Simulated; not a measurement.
# ZrN, a composed functional: a self-consistent calculation at fixed positions

Program: an electronic-structure code (development build), plane waves with its own PAW datasets. The cell matches entry 4303945 of the Crystallography Open Database, at 1.040 times its volume per atom.

## Input

Lengths are in Å, energies in eV and positions fractional. Keys for the starting density, mixing and convergence are left out.

```yaml
crystal:
  lattice:
    - [0.0, 2.31389173, 2.31389173]
    - [2.31389173, 0.0, 2.31389173]
    - [2.31389173, 2.31389173, 0.0]
  atoms:
    - { symbol: Zr, position: [0.0, 0.0, 0.0] }
    - { symbol: "N", position: [0.5, 0.5, 0.5] }
kpoints:
  mp_grid: { grid: [7, 7, 7], shift: [0.0, 0.0, 0.0] }
magnetization:
  spin_polarized: false
scf:
  occupations: { method: fermi_dirac, width: 0.093 }
  lower_state_search: "off"
hamiltonian:
  pseudopotentials: { kind: paw }
  xc: { exchange: r2scan, correlation: pbe }
basis:
  ecutwfc: 500
```

## Result

- Free energy: -4583.4023 eV per cell, -2291.7012 eV per atom (its zero depends on the PAW datasets)
- Energy extrapolated to zero smearing: -4583.3910 eV per cell
- Valence electrons: 17
- k-points at the start of the run: 20
- Spin: not polarised

Electrons near each atom are the smooth valence density's integral over a sphere (radii in Å: Zr 1.40, N 1.02). The spheres may overlap, only waves up to 11 Å⁻¹ are summed, and the values aren't ionic charges.

| Atom | Electrons |
|---|---|
| Zr 1 | 10.23 |
| N 2 | 5.00 |

Long-wave Fourier components of the smooth valence density, as its integral over the cell times exp(-iG·r), in electrons:

| h k l | d, Å | Re | Im |
|---|---|---|---|
| 0 0 1 | 2.672 | 1.97 | 0.00 |
| 0 1 0 | 2.672 | 1.97 | 0.00 |
| 1 0 0 | 2.672 | 1.97 | 0.00 |
| 1 1 1 | 2.672 | 1.97 | 0.00 |
| 0 1 1 | 2.314 | 6.77 | 0.00 |
| 1 0 1 | 2.314 | 6.77 | 0.00 |
| 1 1 0 | 2.314 | 6.77 | 0.00 |
| 0 1 -1 | 1.636 | 3.19 | 0.00 |
| 1 0 -1 | 1.636 | 3.19 | 0.00 |
| 1 1 2 | 1.636 | 3.19 | 0.00 |
| 1 -1 0 | 1.636 | 3.19 | 0.00 |
| 1 2 1 | 1.636 | 3.19 | 0.00 |
| 2 1 1 | 1.636 | 3.19 | 0.00 |
| 0 1 2 | 1.395 | 0.27 | 0.00 |

This state isn't known to be the ground state.
